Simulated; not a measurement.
# Rb2Br6W, a composed functional: a self-consistent calculation at fixed positions

Program: an electronic-structure code (development build), plane waves with its own PAW datasets. The cell is disordered. It was generated, and needn't be a real material.

## Input

Lengths are in Å, energies in eV and positions fractional. Keys for the starting density, mixing and convergence are left out.

```yaml
crystal:
  lattice:
    - [7.15542, -0.074595, -1.087474]
    - [-0.089453, 6.718712, -0.083571]
    - [0.115715, -0.792616, 6.408769]
  atoms:
    - { symbol: Rb, position: [0.300658, 0.006188, 0.748336] }
    - { symbol: Rb, position: [0.638208, 0.565806, 0.957758] }
    - { symbol: Br, position: [0.020559, 0.565244, 0.682029] }
    - { symbol: Br, position: [0.190783, 0.430642, 0.05593] }
    - { symbol: Br, position: [0.655026, 0.261627, 0.354688] }
    - { symbol: Br, position: [0.878966, 0.118987, 0.938125] }
    - { symbol: Br, position: [0.065103, 0.775111, 0.272111] }
    - { symbol: Br, position: [0.3281, 0.42885, 0.486737] }
    - { symbol: W, position: [0.72591, 0.850105, 0.510177] }
kpoints:
  mp_grid: { grid: [3, 3, 3], shift: [0.5, 0.5, 0.0] }
magnetization:
  spin_polarized: false
scf:
  occupations: { method: cold, width: 0.1631 }
  lower_state_search: "off"
hamiltonian:
  pseudopotentials: { kind: paw }
  xc: { exchange: r2scan, correlation: pbesol }
basis:
  ecutwfc: 500
```

## Result

- Free energy: -33771.2581 eV per cell, -3752.3620 eV per atom (its zero depends on the PAW datasets)
- Energy extrapolated to zero smearing: -33771.2715 eV per cell
- Valence electrons: 74
- k-points at the start of the run: 14
- Spin: not polarised

Electrons near each atom are the smooth valence density's integral over a sphere (radii in Å: Rb 1.40, Br 1.40, W 1.40). The spheres may overlap, only waves up to 11 Å⁻¹ are summed, and the values aren't ionic charges.

| Atom | Electrons |
|---|---|
| Rb 1 | 7.46 |
| Rb 2 | 7.46 |
| Br 3 | 5.99 |
| Br 4 | 6.07 |
| Br 5 | 5.99 |
| Br 6 | 6.00 |
| Br 7 | 6.04 |
| Br 8 | 6.01 |
| W 9 | 11.75 |

Long-wave Fourier components of the smooth valence density, as its integral over the cell times exp(-iG·r), in electrons:

| h k l | d, Å | Re | Im |
|---|---|---|---|
| 1 0 0 | 7.171 | 3.05 | 5.65 |
| 0 1 0 | 6.653 | -3.54 | 5.43 |
| 0 0 1 | 6.341 | -6.48 | 4.51 |
| 1 0 -1 | 5.103 | 1.63 | -4.41 |
| 1 -1 0 | 4.977 | 6.25 | 2.06 |
| 0 1 -1 | 4.947 | -4.75 | -11.4 |
| 1 1 0 | 4.783 | -5.08 | 10.8 |
| 1 0 1 | 4.462 | 6.26 | -4.24 |
| 0 1 1 | 4.301 | -7.17 | -3.51 |
| 1 1 -1 | 4.223 | -1.49 | -5.67 |
| 1 -1 1 | 3.936 | -0.23 | -0.68 |
| 1 -1 -1 | 3.894 | -1.20 | -0.79 |
| 2 0 0 | 3.585 | -13.0 | -7.12 |
| 1 1 1 | 3.512 | 18.2 | -18.6 |

This state isn't known to be the ground state.
